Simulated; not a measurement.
# Tl3Lu, PBE: a self-consistent calculation at fixed positions

Program: an electronic-structure code (development build), plane waves with its own PAW datasets. The cell is strained, with displaced atoms. It was generated, and needn't be a real material.

## Input

Lengths are in Å, energies in eV and positions fractional. Keys for the starting density, mixing and convergence are left out.

```yaml
crystal:
  lattice:
    - [4.881468, 0.050498, -0.002253]
    - [0.050498, 4.631233, -0.038366]
    - [-0.002253, -0.038366, 4.765132]
  atoms:
    - { symbol: Tl, position: [0.977564, 0.596822, 0.525043] }
    - { symbol: Tl, position: [0.539927, 0.998519, 0.387869] }
    - { symbol: Tl, position: [0.49147, 0.541937, 0.963619] }
    - { symbol: Lu, position: [0.019035, 0.067042, 0.961024] }
kpoints:
  mp_grid: { grid: [4, 4, 4], shift: [0.5, 0.5, 0.5] }
magnetization:
  spin_polarized: false
scf:
  occupations: { method: methfessel_paxton, width: 0.1255 }
  lower_state_search: "off"
hamiltonian:
  pseudopotentials: { kind: paw }
  xc: pbe
basis:
  ecutwfc: 420
```

## Result

- Free energy: -49064.6735 eV per cell, -12266.1684 eV per atom (its zero depends on the PAW datasets)
- Energy extrapolated to zero smearing: -49064.6745 eV per cell
- Valence electrons: 64
- k-points at the start of the run: 32
- Spin: not polarised

Electrons near each atom are the smooth valence density's integral over a sphere (radii in Å: Tl 1.40, Lu 1.40). The spheres may overlap, only waves up to 11 Å⁻¹ are summed, and the values aren't ionic charges.

| Atom | Electrons |
|---|---|
| Tl 1 | 11.38 |
| Tl 2 | 11.37 |
| Tl 3 | 11.35 |
| Lu 4 | 22.76 |

Long-wave Fourier components of the smooth valence density, as its integral over the cell times exp(-iG·r), in electrons:

| h k l | d, Å | Re | Im |
|---|---|---|---|
| 1 0 0 | 4.881 | 11.2 | 0.81 |
| 0 0 1 | 4.765 | 12.7 | 2.48 |
| 0 1 0 | 4.630 | 11.3 | -0.32 |
| 1 0 -1 | 3.410 | 6.35 | -13.9 |
| 1 0 1 | 3.408 | 9.80 | 3.67 |
| 1 1 0 | 3.395 | 8.72 | -5.62 |
| 0 1 -1 | 3.348 | 8.48 | -5.97 |
| 1 -1 0 | 3.324 | 11.5 | 4.49 |
| 0 1 1 | 3.294 | 9.79 | -13.1 |
| 1 1 -1 | 2.781 | 27.0 | -21.3 |
| 1 1 1 | 2.749 | 32.3 | -5.46 |
| 1 -1 1 | 2.741 | 29.9 | 17.7 |
| 1 -1 -1 | 2.712 | 29.3 | 1.22 |
| 2 0 0 | 2.440 | 29.5 | -4.01 |

This state isn't known to be the ground state.
